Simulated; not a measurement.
# Eu2K2S4, a composed functional: a self-consistent calculation at fixed positions

Program: an electronic-structure code (development build), plane waves with its own PAW datasets. The cell is strained, with displaced atoms. It was generated, and needn't be a real material.

## Input

Lengths are in Å, energies in eV and positions fractional. Keys for the starting density, mixing and convergence are left out.

```yaml
crystal:
  lattice:
    - [6.121202, 3.616941, 0.206487]
    - [-2.024279, 3.589017, 0.042722]
    - [-1.887006, 1.363151, 7.303501]
  atoms:
    - { symbol: Eu, position: [0.258818, 0.255064, 0.483364] }
    - { symbol: Eu, position: [0.739966, 0.736824, 0.537999] }
    - { symbol: K, position: [0.98503, 0.006648, 0.980194] }
    - { symbol: K, position: [0.502543, 0.503487, 0.990365] }
    - { symbol: S, position: [0.119875, 0.664336, 0.717277] }
    - { symbol: S, position: [0.653528, 0.184141, 0.735284] }
    - { symbol: S, position: [0.406818, 0.884168, 0.307506] }
    - { symbol: S, position: [0.887758, 0.317293, 0.293869] }
kpoints:
  mp_grid: { grid: [3, 5, 3], shift: [0.5, 0.0, 0.5] }
magnetization:
  spin_polarized: false
scf:
  occupations: { method: fermi_dirac }
  lower_state_search: "off"
hamiltonian:
  pseudopotentials: { kind: paw }
  xc:
    exchange: { pbe: { weight: 1.0, kappa: 1.157, mu: 0.1567 } }
    correlation: { pbe: { weight: 1.0, beta: 0.0446 } }
basis:
  ecutwfc: 420
```

## Result

- Free energy: -24045.9824 eV per cell, -3005.7478 eV per atom (its zero depends on the PAW datasets)
- Energy extrapolated to zero smearing: -24045.1411 eV per cell
- Valence electrons: 76
- k-points at the start of the run: 23
- Spin: not polarised

Electrons near each atom are the smooth valence density's integral over a sphere (radii in Å: Eu 1.40, K 1.40, S 1.32). The spheres may overlap, only waves up to 11 Å⁻¹ are summed, and the values aren't ionic charges.

| Atom | Electrons |
|---|---|
| Eu 1 | 14.71 |
| Eu 2 | 14.78 |
| K 3 | 7.90 |
| K 4 | 7.87 |
| S 5 | 5.30 |
| S 6 | 5.45 |
| S 7 | 5.39 |
| S 8 | 5.25 |

Long-wave Fourier components of the smooth valence density, as its integral over the cell times exp(-iG·r), in electrons:

| h k l | d, Å | Re | Im |
|---|---|---|---|
| 0 0 1 | 7.306 | -18.8 | 3.84 |
| 1 0 0 | 7.073 | -1.25 | 2.13 |
| 1 0 -1 | 5.368 | 6.37 | 0.24 |
| 1 0 1 | 4.837 | -3.26 | 2.64 |
| 0 1 1 | 3.985 | -3.78 | -1.56 |
| 0 1 0 | 3.944 | -0.46 | -1.35 |
| 0 0 2 | 3.653 | 19.9 | 1.50 |
| 2 0 0 | 3.537 | -9.32 | 0.59 |
| 1 1 0 | 3.520 | -7.41 | -0.90 |
| 1 -1 -1 | 3.482 | -10.2 | -1.07 |
| 1 1 1 | 3.462 | 20.3 | 3.82 |
| 1 0 -2 | 3.393 | -8.46 | -1.18 |
| 1 -1 0 | 3.374 | 19.9 | 0.64 |
| 2 0 -1 | 3.321 | 18.7 | 2.95 |

This state isn't known to be the ground state.
